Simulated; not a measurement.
# Tl4O6C2, r2SCAN: a self-consistent calculation at fixed positions

Program: an electronic-structure code (development build), plane waves with its own PAW datasets. The cell is strained, with displaced atoms. It was generated, and needn't be a real material.

## Input

Lengths are in Å, energies in eV and positions fractional. Keys for the starting density, mixing and convergence are left out.

```yaml
crystal:
  lattice:
    - [0.025721, 5.305016, 0.00871]
    - [6.101694, -2.622491, 0.035138]
    - [-2.252385, 2.63127, -6.277605]
  atoms:
    - { symbol: Tl, position: [0.05736, 0.825662, 0.701995] }
    - { symbol: Tl, position: [0.942977, 0.191242, 0.319662] }
    - { symbol: Tl, position: [0.358794, 0.469733, 0.735203] }
    - { symbol: Tl, position: [0.638585, 0.534734, 0.266187] }
    - { symbol: O, position: [0.368311, 0.200273, 0.999347] }
    - { symbol: O, position: [0.183016, 0.810695, 0.01584] }
    - { symbol: O, position: [0.631093, 0.80581, 0.010574] }
    - { symbol: O, position: [0.830734, 0.211821, 0.99509] }
    - { symbol: O, position: [0.656362, 0.98904, 0.683984] }
    - { symbol: O, position: [0.339656, 0.983726, 0.308419] }
    - { symbol: C, position: [0.633113, 0.148477, 0.907147] }
    - { symbol: C, position: [0.390303, 0.879858, 0.097921] }
kpoints:
  mp_grid: { grid: [4, 3, 3], shift: [0.0, 0.0, 0.0] }
magnetization:
  spin_polarized: false
scf:
  occupations: { method: fermi_dirac, width: 0.0346 }
  lower_state_search: "off"
hamiltonian:
  pseudopotentials: { kind: paw }
  xc: r2scan
basis:
  ecutwfc: 500
```

## Result

- Free energy: -49744.7845 eV per cell, -4145.3987 eV per atom (its zero depends on the PAW datasets)
- Energy extrapolated to zero smearing: -49744.7845 eV per cell
- Valence electrons: 96
- k-points at the start of the run: 19
- Spin: not polarised

Electrons near each atom are the smooth valence density's integral over a sphere (radii in Å: Tl 1.40, O 0.95, C 1.06). The spheres may overlap, only waves up to 11 Å⁻¹ are summed, and the values aren't ionic charges.

| Atom | Electrons |
|---|---|
| Tl 1 | 11.15 |
| Tl 2 | 11.13 |
| Tl 3 | 11.16 |
| Tl 4 | 11.18 |
| O 5 | 5.76 |
| O 6 | 5.98 |
| O 7 | 5.83 |
| O 8 | 5.98 |
| O 9 | 5.68 |
| O 10 | 5.86 |
| C 11 | 5.10 |
| C 12 | 5.58 |

Long-wave Fourier components of the smooth valence density, as the integral over the cell of the density times exp(-iG·r), in electrons:

| h k l | d, Å | Re | Im |
|---|---|---|---|
| 0 0 1 | 6.267 | 13.6 | -0.37 |
| 0 1 0 | 5.739 | 10.6 | 0.19 |
| 0 1 -1 | 5.225 | 14.4 | -0.13 |
| 1 0 0 | 4.750 | -6.85 | -0.15 |
| 1 -1 1 | 4.711 | -9.10 | -0.22 |
| 1 0 1 | 4.298 | 0.91 | 0.22 |
| 1 -1 0 | 4.285 | 1.71 | 0.59 |
| 0 1 1 | 3.651 | -3.32 | 0.51 |
| 1 0 -1 | 3.421 | -14.8 | -1.18 |
| 1 -1 2 | 3.399 | -15.5 | 0.68 |
| 0 1 -2 | 3.265 | -3.28 | -1.24 |
| 1 1 0 | 3.245 | 13.3 | -2.01 |
| 1 -2 1 | 3.216 | 15.1 | 0.91 |
| 0 0 2 | 3.134 | -11.4 | 0.00 |

This state isn't known to be the ground state.
